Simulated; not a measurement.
# NdAg2In, r2SCAN +U: a self-consistent calculation at fixed positions

Program: an electronic-structure code (development build), plane waves with its own PAW datasets. The cell is strained, with displaced atoms. It was generated, and needn't be a real material.

## Input

Lengths are in Å, energies in eV and positions fractional. Keys for the starting density, mixing and convergence are left out.

```yaml
crystal:
  lattice:
    - [0.044544, 3.538651, 3.414587]
    - [3.753674, 0.07177, 3.387361]
    - [3.85656, 3.61431, -0.031116]
  atoms:
    - { symbol: Nd, position: [0.513822, 0.504589, 0.49832] }
    - { symbol: Ag, position: [0.258971, 0.279649, 0.221466] }
    - { symbol: Ag, position: [0.754758, 0.757113, 0.763721] }
    - { symbol: In, position: [0.993466, 0.002646, 0.994189] }
kpoints:
  mp_grid: { grid: [5, 5, 4], shift: [0.0, 0.0, 0.0] }
magnetization:
  spin_polarized: true
scf:
  occupations: { method: fermi_dirac }
hamiltonian:
  pseudopotentials: { kind: paw }
  xc: r2scan
  hubbard: { projectors: atomic, sites: [{ species: Nd, l: f, u_eff: 5.51 }] }
basis:
  ecutwfc: 500
```

## Result

- Free energy: -28165.9899 eV per cell, -7041.4975 eV per atom (its zero depends on the PAW datasets)
- Energy extrapolated to zero smearing: -28165.9648 eV per cell
- Valence electrons: 65
- k-points at the start of the run: 51
- Spin: collinear
- Total spin moment of the cell: about 3.1 μB

Electrons near each atom are the smooth valence density's integral over a sphere (radii in Å: Nd 1.40, Ag 1.40, In 1.40). The spheres may overlap, only waves up to 11 Å⁻¹ are summed, and the values aren't ionic charges. The spin moments are the program's own, from other spheres that don't overlap.

| Atom | Electrons | Spin moment, μB |
|---|---|---|
| Nd 1 | 11.44 | 3.05 |
| Ag 2 | 18.11 | 0.00 |
| Ag 3 | 18.11 | 0.00 |
| In 4 | 11.44 | -0.01 |

Eigenvalues of the Hubbard occupation matrices (spin up; spin down):

- Nd 1 4f: 0.01 0.01 0.01 0.01 1.00 1.00 1.00; 0.00 0.00 0.00 0.01 0.01 0.01 0.01

Long-wave Fourier components of the smooth valence density, as its integral over the cell times exp(-iG·r), in electrons:

| h k l | d, Å | Re | Im |
|---|---|---|---|
| 0 0 1 | 4.199 | 4.62 | 0.44 |
| 1 1 1 | 4.151 | -0.82 | 1.69 |
| 1 0 0 | 4.090 | 0.27 | 1.18 |
| 0 1 0 | 4.049 | -1.44 | 0.34 |
| 0 1 1 | 3.780 | -11.7 | 2.03 |
| 1 0 1 | 3.538 | -11.6 | -0.02 |
| 1 1 0 | 3.416 | -11.3 | 3.69 |
| 1 1 2 | 2.637 | 34.3 | -1.32 |
| 1 0 -1 | 2.555 | 33.3 | -2.42 |
| 1 -1 0 | 2.533 | 33.2 | 1.67 |
| 1 2 1 | 2.514 | 32.4 | -5.30 |
| 0 1 -1 | 2.458 | 31.5 | -3.88 |
| 2 1 1 | 2.457 | 31.8 | -3.57 |
| 0 1 2 | 2.280 | -2.40 | 0.43 |

This state isn't known to be the ground state. An open f shell has many self-consistent states, and a run often ends in a higher one.
